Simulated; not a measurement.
# Rb4Ag2S12Ta2As4Pt6, r2SCAN: a self-consistent calculation at fixed positions

Program: an electronic-structure code (development build), plane waves with its own PAW datasets. The cell is a stack of two films. It was generated, and needn't be a real material.

## Input

Lengths are in Å, energies in eV and positions fractional. Keys for the starting density, mixing and convergence are left out.

```yaml
crystal:
  lattice:
    - [7.16597, 0.007431, 0.1858]
    - [-2.344821, 6.138307, -0.052084]
    - [0.458477, 0.026193, 17.948833]
  atoms:
    - { symbol: Rb, position: [0.339389, 0.698902, 0.368742] }
    - { symbol: Rb, position: [0.3226, 0.208781, 0.550865] }
    - { symbol: Rb, position: [0.808942, 0.666004, 0.238947] }
    - { symbol: Rb, position: [0.820577, 0.175717, 0.072615] }
    - { symbol: Ag, position: [0.325105, 0.191682, 0.157218] }
    - { symbol: Ag, position: [0.808634, 0.173744, 0.467102] }
    - { symbol: S, position: [0.637778, 0.40197, 0.413414] }
    - { symbol: S, position: [0.03745, 0.026956, 0.402278] }
    - { symbol: S, position: [0.055038, 0.613333, 0.547039] }
    - { symbol: S, position: [0.634731, 0.839588, 0.543226] }
    - { symbol: S, position: [0.507429, 0.010848, 0.231476] }
    - { symbol: S, position: [0.14531, 0.394449, 0.221486] }
    - { symbol: S, position: [0.135416, 0.808307, 0.082447] }
    - { symbol: S, position: [0.556623, 0.620729, 0.08706] }
    - { symbol: Ta, position: [0.36012, 0.713194, 0.163357] }
    - { symbol: Ta, position: [0.809988, 0.703479, 0.474567] }
    - { symbol: As, position: [0.394439, 0.518332, 0.844054] }
    - { symbol: As, position: [0.15262, 0.79512, 0.683696] }
    - { symbol: As, position: [0.90588, 0.025327, 0.852087] }
    - { symbol: As, position: [0.642818, 0.307379, 0.687546] }
    - { symbol: Pt, position: [0.239091, 0.203474, 0.784112] }
    - { symbol: Pt, position: [0.794593, 0.667309, 0.7501] }
    - { symbol: Pt, position: [0.198398, 0.792115, 0.869561] }
    - { symbol: Pt, position: [0.408796, 0.576596, 0.68268] }
    - { symbol: Pt, position: [0.575044, 0.950934, 0.766817] }
    - { symbol: Pt, position: [0.745465, 0.636393, 0.94619] }
    - { symbol: S, position: [0.117165, 0.30818, 0.691523] }
    - { symbol: S, position: [0.904418, 0.499577, 0.862135] }
    - { symbol: S, position: [0.404029, 0.069072, 0.87335] }
    - { symbol: S, position: [0.705414, 0.859313, 0.674085] }
kpoints:
  mp_grid: { grid: [3, 3, 1], shift: [0.5, 0.5, 0.5] }
magnetization:
  spin_polarized: false
scf:
  occupations: { method: fermi_dirac }
  lower_state_search: "off"
hamiltonian:
  pseudopotentials: { kind: paw }
  xc: r2scan
basis:
  ecutwfc: 500
```

## Result

- Free energy: -153767.8392 eV per cell, -5125.5946 eV per atom (its zero depends on the PAW datasets)
- Energy extrapolated to zero smearing: -153767.6810 eV per cell
- Valence electrons: 340
- k-points at the start of the run: 5
- Spin: not polarised

Electrons near each atom are the smooth valence density's integral over a sphere (radii in Å: Rb 1.40, Ag 1.40, S 1.32, Ta 1.40, As 1.40, Pt 1.40). The spheres may overlap, only waves up to 11 Å⁻¹ are summed, and the values aren't ionic charges.

| Atom | Electrons |
|---|---|
| Rb 1 | 7.46 |
| Rb 2 | 7.50 |
| Rb 3 | 7.45 |
| Rb 4 | 7.44 |
| Ag 5 | 18.04 |
| Ag 6 | 18.09 |
| S 7 | 5.50 |
| S 8 | 5.31 |
| S 9 | 5.23 |
| S 10 | 5.65 |
| S 11 | 5.50 |
| S 12 | 5.43 |
| S 13 | 5.22 |
| S 14 | 5.52 |
| Ta 15 | 11.51 |
| Ta 16 | 11.46 |
| As 17 | 14.01 |
| As 18 | 13.70 |
| As 19 | 13.78 |
| As 20 | 13.86 |
| Pt 21 | 17.43 |
| Pt 22 | 17.19 |
| Pt 23 | 17.58 |
| Pt 24 | 17.27 |
| Pt 25 | 17.30 |
| Pt 26 | 16.87 |
| S 27 | 5.71 |
| S 28 | 5.53 |
| S 29 | 6.27 |
| S 30 | 6.21 |

Long-wave Fourier components of the smooth valence density, as its integral over the cell times exp(-iG·r), in electrons:

| h k l | d, Å | Re | Im |
|---|---|---|---|
| 0 0 1 | 17.931 | 6.76 | 89.0 |
| 0 0 2 | 8.965 | -58.7 | 5.36 |
| 1 0 0 | 6.691 | -21.5 | 0.86 |
| 1 0 1 | 6.372 | -11.0 | -28.6 |
| 1 0 -1 | 6.170 | -0.58 | -18.5 |
| 0 1 0 | 6.141 | -2.05 | 32.3 |
| 0 0 3 | 5.977 | -60.6 | -43.7 |
| 0 1 1 | 5.814 | -21.3 | 10.6 |
| 0 1 -1 | 5.804 | 21.3 | 17.6 |
| 1 -1 0 | 5.630 | 25.9 | -7.62 |
| 1 0 2 | 5.493 | 8.66 | 67.3 |
| 1 -1 1 | 5.432 | 16.2 | 3.70 |
| 1 -1 -1 | 5.313 | 8.53 | -27.7 |
| 1 0 -2 | 5.240 | 50.6 | 16.2 |

This state isn't known to be the ground state.
